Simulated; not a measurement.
# Re2Li4Se6, r2SCAN: a self-consistent calculation at fixed positions

Program: an electronic-structure code (development build), plane waves with its own PAW datasets. The cell is a known structure type with other elements put in, at an estimated volume. It was generated, and needn't be a real material.

## Input

Lengths are in Å, energies in eV and positions fractional. Keys for the starting density, mixing and convergence are left out.

```yaml
crystal:
  lattice:
    - [6.22267251, 0.0, 0.0]
    - [-3.11133575, 5.38899409, 0.0]
    - [-3.11133575, 1.79632662, 6.17038625]
  atoms:
    - { symbol: Re, position: [0.0, 0.0, 0.0] }
    - { symbol: Re, position: [0.5, 0.5, 0.5] }
    - { symbol: Li, position: [0.312, 0.688, 0.936] }
    - { symbol: Li, position: [0.812, 0.188, 0.436] }
    - { symbol: Li, position: [0.169, 0.831, 0.507] }
    - { symbol: Li, position: [0.669, 0.331, 0.007] }
    - { symbol: Se, position: [0.8971, 0.7369, 0.7653] }
    - { symbol: Se, position: [0.2631, 0.3949, 0.7653] }
    - { symbol: Se, position: [0.6051, 0.1029, 0.7653] }
    - { symbol: Se, position: [0.7631, 0.6029, 0.2653] }
    - { symbol: Se, position: [0.1051, 0.2369, 0.2653] }
    - { symbol: Se, position: [0.3971, 0.8949, 0.2653] }
kpoints:
  mp_grid: { grid: [4, 4, 3], shift: [0.0, 0.0, 0.0] }
magnetization:
  spin_polarized: false
scf:
  occupations: { method: methfessel_paxton, width: 0.0113 }
  lower_state_search: "off"
hamiltonian:
  pseudopotentials: { kind: paw }
  xc: r2scan
basis:
  ecutwfc: 500
```

## Result

- Free energy: -55457.8947 eV per cell, -4621.4912 eV per atom (its zero depends on the PAW datasets)
- Energy extrapolated to zero smearing: -55457.8947 eV per cell
- Valence electrons: 138
- k-points at the start of the run: 17
- Spin: not polarised

Electrons near each atom are the smooth valence density's integral over a sphere (radii in Å: Re 1.40, Li 1.40, Se 1.40). The spheres may overlap, only waves up to 11 Å⁻¹ are summed, and the values aren't ionic charges.

| Atom | Electrons |
|---|---|
| Re 1 | 13.61 |
| Re 2 | 13.61 |
| Li 3 | 2.93 |
| Li 4 | 2.93 |
| Li 5 | 2.98 |
| Li 6 | 2.98 |
| Se 7 | 15.22 |
| Se 8 | 15.22 |
| Se 9 | 15.22 |
| Se 10 | 15.22 |
| Se 11 | 15.22 |
| Se 12 | 15.22 |

Long-wave Fourier components of the smooth valence density, as its integral over the cell times exp(-iG·r), in electrons:

| h k l | d, Å | Re | Im |
|---|---|---|---|
| 0 1 1 | 4.657 | 22.7 | -3.23 |
| 1 0 -1 | 4.657 | 22.7 | 3.23 |
| 1 -1 0 | 4.657 | 22.7 | -3.23 |
| 0 1 -1 | 3.511 | 11.9 | 1.67 |
| 1 0 1 | 3.511 | 11.9 | -1.67 |
| 1 -1 -2 | 3.511 | 11.9 | 1.67 |
| 1 1 0 | 3.111 | -8.41 | 0.00 |
| 1 -2 -1 | 3.111 | -8.41 | 0.00 |
| 2 -1 -1 | 3.111 | -8.41 | 0.00 |
| 0 0 2 | 3.085 | -42.3 | 15.3 |
| 1 1 1 | 2.778 | -52.4 | 5.08 |
| 1 1 -1 | 2.778 | 52.4 | 5.08 |
| 1 -2 0 | 2.778 | -52.4 | 5.07 |
| 1 -2 -2 | 2.778 | 52.4 | 5.07 |

This state isn't known to be the ground state.
